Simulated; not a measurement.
# MnO3Bi, PBE +U: a self-consistent calculation at fixed positions

Program: an electronic-structure code (development build), plane waves with its own PAW datasets. The cell is a known structure type with other elements put in, at an estimated volume. It was generated, and needn't be a real material.

## Input

Lengths are in Å, energies in eV and positions fractional. Keys for the starting density, mixing and convergence are left out.

```yaml
crystal:
  lattice:
    - [4.07244206, 0.0, 0.0]
    - [0.0, 4.07244206, 0.0]
    - [0.0, 0.0, 4.07244206]
  atoms:
    - { symbol: Mn, position: [0.0, 0.0, 0.0], spin: 4.0 }
    - { symbol: O, position: [0.5, 0.0, 0.0] }
    - { symbol: O, position: [0.0, 0.5, 0.0] }
    - { symbol: O, position: [0.0, 0.0, 0.5] }
    - { symbol: Bi, position: [0.5, 0.5, 0.5] }
kpoints:
  mp_grid: { grid: [5, 5, 5], shift: [0.5, 0.5, 0.5] }
magnetization:
  spin_polarized: true
scf:
  occupations: { method: fermi_dirac }
hamiltonian:
  pseudopotentials: { kind: paw }
  xc: pbe
  hubbard:
    projectors: all-electron-ortho-atomic
    sites: [{ species: Mn, l: d, u_eff: 4.29 }]
basis:
  ecutwfc: 420
```

## Result

- Free energy: -17994.3197 eV per cell, -3598.8639 eV per atom (its zero depends on the PAW datasets)
- Energy extrapolated to zero smearing: -17994.3097 eV per cell
- Valence electrons: 48
- k-points at the start of the run: 10
- Spin: collinear
- Total spin moment of the cell: about 4.0 μB

Electrons near each atom are the smooth valence density's integral over a sphere (radii in Å: Mn 1.40, O 0.95, Bi 1.40). The spheres may overlap, only waves up to 11 Å⁻¹ are summed, and the values aren't ionic charges. The spin moments are the program's own, from other spheres that don't overlap.

| Atom | Electrons | Spin moment, μB |
|---|---|---|
| Mn 1 | 14.70 | 3.64 |
| O 2 | 5.58 | -0.08 |
| O 3 | 5.58 | -0.08 |
| O 4 | 5.58 | -0.08 |
| Bi 5 | 12.29 | 0.04 |

Eigenvalues of the Hubbard occupation matrices (spin up; spin down):

- Mn 1 3d: 0.80 0.80 1.00 1.00 1.00; 0.06 0.06 0.06 0.16 0.16

Long-wave Fourier components of the smooth valence density, as the integral over the cell of the density times exp(-iG·r), in electrons:

| h k l | d, Å | Re | Im |
|---|---|---|---|
| 0 0 1 | 4.072 | 7.03 | 0.00 |
| 0 1 0 | 4.072 | 7.03 | 0.00 |
| 1 0 0 | 4.072 | 7.03 | 0.00 |
| 0 1 1 | 2.880 | 13.0 | 0.00 |
| 0 1 -1 | 2.880 | 13.0 | 0.00 |
| 1 0 1 | 2.880 | 13.0 | 0.00 |
| 1 0 -1 | 2.880 | 13.0 | 0.00 |
| 1 1 0 | 2.880 | 13.0 | 0.00 |
| 1 -1 0 | 2.880 | 13.0 | 0.00 |
| 1 1 1 | 2.351 | -8.08 | 0.00 |
| 1 1 -1 | 2.351 | -8.08 | 0.00 |
| 1 -1 1 | 2.351 | -8.08 | 0.00 |
| 1 -1 -1 | 2.351 | -8.08 | 0.00 |
| 0 0 2 | 2.036 | 21.4 | 0.00 |

This state isn't known to be the ground state.
